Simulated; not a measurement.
# Be15O16, r2SCAN: a self-consistent calculation at fixed positions

Program: an electronic-structure code (development build), plane waves with its own PAW datasets. The cell is a crystal's, with a point defect. It was generated, and needn't be a real material.

## Input

Lengths are in Å, energies in eV and positions fractional. Keys for the starting density, mixing and convergence are left out.

```yaml
crystal:
  lattice:
    - [5.37087502, 0.0, 0.0]
    - [-2.68543751, 4.65131421, 0.0]
    - [0.0, 0.0, 8.67396316]
  atoms:
    - { symbol: Be, position: [0.166666667, 0.833333333, 0.5] }
    - { symbol: Be, position: [0.166666667, 0.333333333, 0.0] }
    - { symbol: Be, position: [0.166666667, 0.333333333, 0.5] }
    - { symbol: Be, position: [0.666666667, 0.833333333, 0.0] }
    - { symbol: Be, position: [0.666666667, 0.833333333, 0.5] }
    - { symbol: Be, position: [0.666666667, 0.333333333, 0.0] }
    - { symbol: Be, position: [0.666666667, 0.333333333, 0.5] }
    - { symbol: Be, position: [0.333333333, 0.666666667, 0.25] }
    - { symbol: Be, position: [0.333333333, 0.666666667, 0.75] }
    - { symbol: Be, position: [0.333333333, 0.166666667, 0.25] }
    - { symbol: Be, position: [0.333333333, 0.166666667, 0.75] }
    - { symbol: Be, position: [0.833333333, 0.666666667, 0.25] }
    - { symbol: Be, position: [0.833333333, 0.666666667, 0.75] }
    - { symbol: Be, position: [0.833333333, 0.166666667, 0.25] }
    - { symbol: Be, position: [0.833333333, 0.166666667, 0.75] }
    - { symbol: O, position: [0.166666667, 0.833333333, 0.195717365], spin: 0.5 }
    - { symbol: O, position: [0.166666667, 0.833333333, 0.6895] }
    - { symbol: O, position: [0.166666667, 0.333333333, 0.1895] }
    - { symbol: O, position: [0.166666667, 0.333333333, 0.6895] }
    - { symbol: O, position: [0.666666667, 0.833333333, 0.1895] }
    - { symbol: O, position: [0.666666667, 0.833333333, 0.6895] }
    - { symbol: O, position: [0.666666667, 0.333333333, 0.1895] }
    - { symbol: O, position: [0.666666667, 0.333333333, 0.6895] }
    - { symbol: O, position: [0.333333333, 0.666666667, 0.4395] }
    - { symbol: O, position: [0.338824522, 0.661175478, 0.937506699], spin: 0.5 }
    - { symbol: O, position: [0.333333333, 0.166666667, 0.4395] }
    - { symbol: O, position: [0.338824522, 0.177649044, 0.937506699], spin: 0.5 }
    - { symbol: O, position: [0.833333333, 0.666666667, 0.4395] }
    - { symbol: O, position: [0.822350956, 0.661175478, 0.937506699], spin: 0.5 }
    - { symbol: O, position: [0.833333333, 0.166666667, 0.4395] }
    - { symbol: O, position: [0.833333333, 0.166666667, 0.9395] }
kpoints:
  mp_grid: { grid: [4, 4, 2], shift: [0.0, 0.0, 0.0] }
magnetization:
  spin_polarized: true
scf:
  occupations: { method: fermi_dirac }
hamiltonian:
  pseudopotentials: { kind: paw }
  xc: r2scan
basis:
  ecutwfc: 500
```

## Result

- Free energy: -10541.8943 eV per cell, -340.0611 eV per atom (its zero depends on the PAW datasets)
- Energy extrapolated to zero smearing: -10541.8735 eV per cell
- Valence electrons: 126
- k-points at the start of the run: 8
- Spin: collinear
- Total spin moment of the cell: about 2.0 μB

Electrons near each atom are the smooth valence density's integral over a sphere (radii in Å: Be 1.31, O 0.95). The spheres may overlap, only waves up to 11 Å⁻¹ are summed, and the values aren't ionic charges. The spin moments are the program's own, from other spheres that don't overlap.

| Atom | Electrons | Spin moment, μB |
|---|---|---|
| Be 1 | 4.56 | 0.00 |
| Be 2 | 4.64 | 0.00 |
| Be 3 | 4.56 | 0.00 |
| Be 4 | 4.64 | 0.00 |
| Be 5 | 4.56 | 0.00 |
| Be 6 | 4.64 | 0.00 |
| Be 7 | 4.56 | 0.00 |
| Be 8 | 4.60 | 0.00 |
| Be 9 | 4.60 | 0.00 |
| Be 10 | 4.60 | 0.00 |
| Be 11 | 4.60 | 0.00 |
| Be 12 | 4.60 | 0.00 |
| Be 13 | 4.60 | 0.00 |
| Be 14 | 4.56 | 0.00 |
| Be 15 | 4.56 | 0.00 |
| O 16 | 5.79 | 0.34 |
| O 17 | 5.98 | 0.02 |
| O 18 | 5.99 | 0.00 |
| O 19 | 5.99 | 0.01 |
| O 20 | 5.99 | 0.00 |
| O 21 | 5.99 | 0.01 |
| O 22 | 5.99 | 0.00 |
| O 23 | 5.99 | 0.01 |
| O 24 | 5.98 | 0.02 |
| O 25 | 5.77 | 0.39 |
| O 26 | 5.98 | 0.02 |
| O 27 | 5.77 | 0.39 |
| O 28 | 5.98 | 0.02 |
| O 29 | 5.77 | 0.39 |
| O 30 | 5.99 | 0.00 |
| O 31 | 5.98 | 0.01 |

Long-wave Fourier components of the smooth valence density, as its integral over the cell times exp(-iG·r), in electrons:

| h k l | d, Å | Re | Im |
|---|---|---|---|
| 0 0 1 | 8.674 | -1.98 | 0.09 |
| 1 0 0 | 4.651 | -1.17 | 1.41 |
| 1 -1 0 | 4.651 | 1.17 | 1.41 |
| 0 1 0 | 4.651 | -1.17 | -1.41 |
| 0 0 2 | 4.337 | -1.67 | 0.45 |
| 0 1 1 | 4.099 | -0.98 | -1.65 |
| 0 1 -1 | 4.099 | -1.22 | -1.12 |
| 1 0 1 | 4.099 | -1.22 | 1.12 |
| 1 0 -1 | 4.099 | -0.98 | 1.65 |
| 1 -1 1 | 4.099 | 0.98 | 1.65 |
| 1 -1 -1 | 4.099 | 1.22 | 1.12 |
| 1 0 2 | 3.172 | -0.66 | 0.80 |
| 1 0 -2 | 3.172 | -0.78 | 1.29 |
| 1 -1 2 | 3.172 | 0.78 | 1.29 |

This state isn't known to be the ground state.
